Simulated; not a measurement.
# Eu4H8, PBE: a self-consistent calculation at fixed positions

Program: an electronic-structure code (development build), plane waves with its own PAW datasets. The cell matches entry 1521434 of the Crystallography Open Database, at 1.014 times its volume per atom.

## Input

Lengths are in Å, energies in eV and positions fractional. Keys for the starting density, mixing and convergence are left out.

```yaml
crystal:
  lattice:
    - [6.268973, 0.0, 0.0]
    - [0.0, 3.814237, 0.0]
    - [0.0, 0.0, 7.230571]
  atoms:
    - { symbol: Eu, position: [0.26, 0.25, 0.3873] }
    - { symbol: Eu, position: [0.24, 0.75, 0.8873] }
    - { symbol: Eu, position: [0.76, 0.25, 0.1127] }
    - { symbol: Eu, position: [0.74, 0.75, 0.6127] }
    - { symbol: H, position: [0.0284, 0.25, 0.6785] }
    - { symbol: H, position: [0.4716, 0.75, 0.1785] }
    - { symbol: H, position: [0.5284, 0.25, 0.8215] }
    - { symbol: H, position: [0.9716, 0.75, 0.3215] }
    - { symbol: H, position: [0.1444, 0.25, 0.0721] }
    - { symbol: H, position: [0.3556, 0.75, 0.5721] }
    - { symbol: H, position: [0.6444, 0.25, 0.4279] }
    - { symbol: H, position: [0.8556, 0.75, 0.9279] }
kpoints:
  mp_grid: { grid: [3, 5, 3], shift: [0.5, 0.5, 0.0] }
magnetization:
  spin_polarized: false
scf:
  occupations: { method: fermi_dirac }
  lower_state_search: "off"
hamiltonian:
  pseudopotentials: { kind: paw }
  xc: pbe
basis:
  ecutwfc: 420
```

## Result

- Free energy: -35172.5775 eV per cell, -2931.0481 eV per atom (its zero depends on the PAW datasets)
- Energy extrapolated to zero smearing: -35170.9387 eV per cell
- Valence electrons: 76
- k-points at the start of the run: 12
- Spin: not polarised

Electrons near each atom are the smooth valence density's integral over a sphere (radii in Å: Eu 1.40, H 0.66). The spheres may overlap, only waves up to 11 Å⁻¹ are summed, and the values aren't ionic charges.

| Atom | Electrons |
|---|---|
| Eu 1 | 14.70 |
| Eu 2 | 14.70 |
| Eu 3 | 14.70 |
| Eu 4 | 14.70 |
| H 5 | 0.60 |
| H 6 | 0.60 |
| H 7 | 0.60 |
| H 8 | 0.60 |
| H 9 | 0.66 |
| H 10 | 0.66 |
| H 11 | 0.66 |
| H 12 | 0.66 |

Long-wave Fourier components of the smooth valence density, as its integral over the cell times exp(-iG·r), in electrons:

| h k l | d, Å | Re | Im |
|---|---|---|---|
| 1 0 1 | 4.737 | 2.98 | 0.00 |
| 1 0 -1 | 4.737 | 2.98 | 0.00 |
| 0 0 2 | 3.615 | 7.00 | 0.00 |
| 0 1 1 | 3.374 | -26.2 | 0.00 |
| 0 1 -1 | 3.374 | 26.2 | 0.00 |
| 2 0 0 | 3.135 | -37.6 | 0.00 |
| 1 0 2 | 3.132 | 37.1 | 0.00 |
| 1 0 -2 | 3.132 | -37.1 | 0.00 |
| 1 1 1 | 2.971 | 27.1 | 0.00 |
| 1 1 -1 | 2.971 | 27.1 | 0.00 |
| 1 -1 1 | 2.971 | -27.1 | 0.00 |
| 1 -1 -1 | 2.971 | -27.1 | 0.00 |
| 2 0 1 | 2.876 | 2.66 | 0.00 |
| 2 0 -1 | 2.876 | -2.66 | 0.00 |

This state isn't known to be the ground state.
